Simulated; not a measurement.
# Ti2Rb4F11, a composed functional +U: a self-consistent calculation at fixed positions

Program: an electronic-structure code (development build), plane waves with its own PAW datasets. The cell is a crystal's, with a point defect. It was generated, and needn't be a real material.

## Input

Lengths are in Å, energies in eV and positions fractional. Keys for the starting density, mixing and convergence are left out.

```yaml
crystal:
  lattice:
    - [6.105377, -0.017523, 0.046967]
    - [-3.030036, 5.2261, 4.750395]
    - [3.105691, -5.230422, 4.802008]
  atoms:
    - { symbol: Ti, position: [0.005631, 0.99849, 0.999059] }
    - { symbol: Ti, position: [0.994991, 0.501464, 0.502066] }
    - { symbol: Rb, position: [0.664609, 0.817933, 0.485084] }
    - { symbol: Rb, position: [0.673503, 0.323785, 0.98154] }
    - { symbol: Rb, position: [0.334804, 0.680423, 0.018239] }
    - { symbol: Rb, position: [0.334767, 0.175692, 0.515294] }
    - { symbol: F, position: [0.148202, 0.030346, 0.175627] }
    - { symbol: F, position: [0.13891, 0.536657, 0.679522] }
    - { symbol: F, position: [0.142502, 0.750137, 0.465801] }
    - { symbol: F, position: [0.144626, 0.243058, 0.959311] }
    - { symbol: F, position: [0.714218, 0.034777, 0.180881] }
    - { symbol: F, position: [0.714435, 0.535179, 0.679049] }
    - { symbol: F, position: [0.853928, 0.463402, 0.322824] }
    - { symbol: F, position: [0.849194, 0.966402, 0.827386] }
    - { symbol: F, position: [0.281405, 0.463036, 0.324232] }
    - { symbol: F, position: [0.294666, 0.966883, 0.81645] }
    - { symbol: F, position: [0.857782, 0.753438, 0.040606] }
kpoints:
  mp_grid: { grid: [4, 3, 3], shift: [0.5, 0.5, 0.0] }
magnetization:
  spin_polarized: false
scf:
  occupations: { method: fermi_dirac }
  lower_state_search: "off"
hamiltonian:
  pseudopotentials: { kind: paw }
  xc: { exchange: r2scan, correlation: pbesol }
  hubbard:
    projectors: all-electron-ortho-atomic
    sites: [{ species: Ti, l: d, u_eff: 6.39 }]
total_charge: 1
basis:
  ecutwfc: 500
```

## Result

- Free energy: -27099.9767 eV per cell, -1594.1163 eV per atom (its zero depends on the PAW datasets)
- Energy extrapolated to zero smearing: -27099.9767 eV per cell
- Valence electrons: 136
- k-points at the start of the run: 18
- Spin: not polarised

Electrons near each atom are the smooth valence density's integral over a sphere (radii in Å: Ti 1.40, Rb 1.40, F 0.96). The spheres may overlap, only waves up to 11 Å⁻¹ are summed, and the values aren't ionic charges.

| Atom | Electrons |
|---|---|
| Ti 1 | 13.05 |
| Ti 2 | 12.59 |
| Rb 3 | 7.44 |
| Rb 4 | 7.44 |
| Rb 5 | 7.44 |
| Rb 6 | 7.44 |
| F 7 | 6.81 |
| F 8 | 6.78 |
| F 9 | 6.78 |
| F 10 | 6.83 |
| F 11 | 6.80 |
| F 12 | 6.81 |
| F 13 | 6.79 |
| F 14 | 6.80 |
| F 15 | 6.79 |
| F 16 | 6.81 |
| F 17 | 6.82 |

Eigenvalues of the Hubbard occupation matrices (for one spin):

- Ti 1 3d: 0.12 0.13 0.13 0.24 0.26
- Ti 2 3d: 0.12 0.13 0.14 0.21 0.27

Long-wave Fourier components of the smooth valence density, as its integral over the cell times exp(-iG·r), in electrons:

| h k l | d, Å | Re | Im |
|---|---|---|---|
| 0 0 1 | 7.050 | 6.80 | -1.19 |
| 0 1 0 | 7.044 | 0.68 | 7.40 |
| 1 -1 1 | 5.283 | 28.9 | 5.06 |
| 1 0 0 | 5.257 | 27.8 | -4.91 |
| 0 1 -1 | 5.219 | 33.4 | -6.37 |
| 1 0 1 | 5.181 | 5.37 | 3.79 |
| 1 -1 0 | 5.108 | 4.39 | -5.25 |
| 0 1 1 | 4.776 | 26.7 | -6.56 |
| 1 -1 2 | 3.687 | 2.35 | -5.61 |
| 1 1 0 | 3.667 | -5.53 | 2.87 |
| 1 -2 1 | 3.659 | -5.39 | -3.86 |
| 1 0 -1 | 3.643 | 2.68 | 5.48 |
| 1 0 2 | 3.568 | 15.8 | -2.95 |
| 1 1 1 | 3.558 | 31.5 | -5.43 |

This state isn't known to be the ground state.
